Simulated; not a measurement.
# Rb2IrCl6, PBE: a self-consistent calculation at fixed positions

Program: an electronic-structure code (development build), plane waves with its own PAW datasets. The cell is a known structure type with other elements put in, at an estimated volume. It was generated, and needn't be a real material.

## Input

Lengths are in Å, energies in eV and positions fractional. Keys for the starting density, mixing and convergence are left out.

```yaml
crystal:
  lattice:
    - [0.0, 5.005915, 5.005915]
    - [5.005915, 0.0, 5.005915]
    - [5.005915, 5.005915, 0.0]
  atoms:
    - { symbol: Rb, position: [0.25, 0.25, 0.25] }
    - { symbol: Rb, position: [0.75, 0.75, 0.75] }
    - { symbol: Ir, position: [0.0, 0.0, 0.0] }
    - { symbol: Cl, position: [0.757, 0.243, 0.243] }
    - { symbol: Cl, position: [0.243, 0.757, 0.243] }
    - { symbol: Cl, position: [0.243, 0.757, 0.757] }
    - { symbol: Cl, position: [0.757, 0.243, 0.757] }
    - { symbol: Cl, position: [0.243, 0.243, 0.757] }
    - { symbol: Cl, position: [0.757, 0.757, 0.243] }
kpoints:
  mp_grid: { grid: [3, 3, 3], shift: [0.0, 0.0, 0.0] }
magnetization:
  spin_polarized: false
scf:
  occupations: { method: fermi_dirac }
  lower_state_search: "off"
hamiltonian:
  pseudopotentials: { kind: paw }
  xc: pbe
basis:
  ecutwfc: 420
```

## Result

- Free energy: -24957.6482 eV per cell, -2773.0720 eV per atom (its zero depends on the PAW datasets)
- Energy extrapolated to zero smearing: -24957.5365 eV per cell
- Valence electrons: 77
- k-points at the start of the run: 4
- Spin: not polarised

Electrons near each atom are the smooth valence density's integral over a sphere (radii in Å: Rb 1.40, Ir 1.40, Cl 1.28). The spheres may overlap, only waves up to 11 Å⁻¹ are summed, and the values aren't ionic charges.

| Atom | Electrons |
|---|---|
| Rb 1 | 7.44 |
| Rb 2 | 7.44 |
| Ir 3 | 15.71 |
| Cl 4 | 6.18 |
| Cl 5 | 6.18 |
| Cl 6 | 6.18 |
| Cl 7 | 6.18 |
| Cl 8 | 6.18 |
| Cl 9 | 6.18 |

Long-wave Fourier components of the smooth valence density, as its integral over the cell times exp(-iG·r), in electrons:

| h k l | d, Å | Re | Im |
|---|---|---|---|
| 0 0 1 | 5.780 | 15.9 | 0.00 |
| 0 1 0 | 5.780 | 15.9 | 0.00 |
| 1 0 0 | 5.780 | 15.9 | 0.00 |
| 1 1 1 | 5.780 | 15.9 | 0.00 |
| 0 1 1 | 5.006 | 11.6 | 0.00 |
| 1 0 1 | 5.006 | 11.6 | 0.00 |
| 1 1 0 | 5.006 | 11.6 | 0.00 |
| 0 1 -1 | 3.540 | 12.7 | 0.00 |
| 1 0 -1 | 3.540 | 12.7 | 0.00 |
| 1 1 2 | 3.540 | 12.7 | 0.00 |
| 1 -1 0 | 3.540 | 12.7 | 0.00 |
| 1 2 1 | 3.540 | 12.7 | 0.00 |
| 2 1 1 | 3.540 | 12.7 | 0.00 |
| 0 1 2 | 3.019 | 9.56 | 0.00 |

This state isn't known to be the ground state.
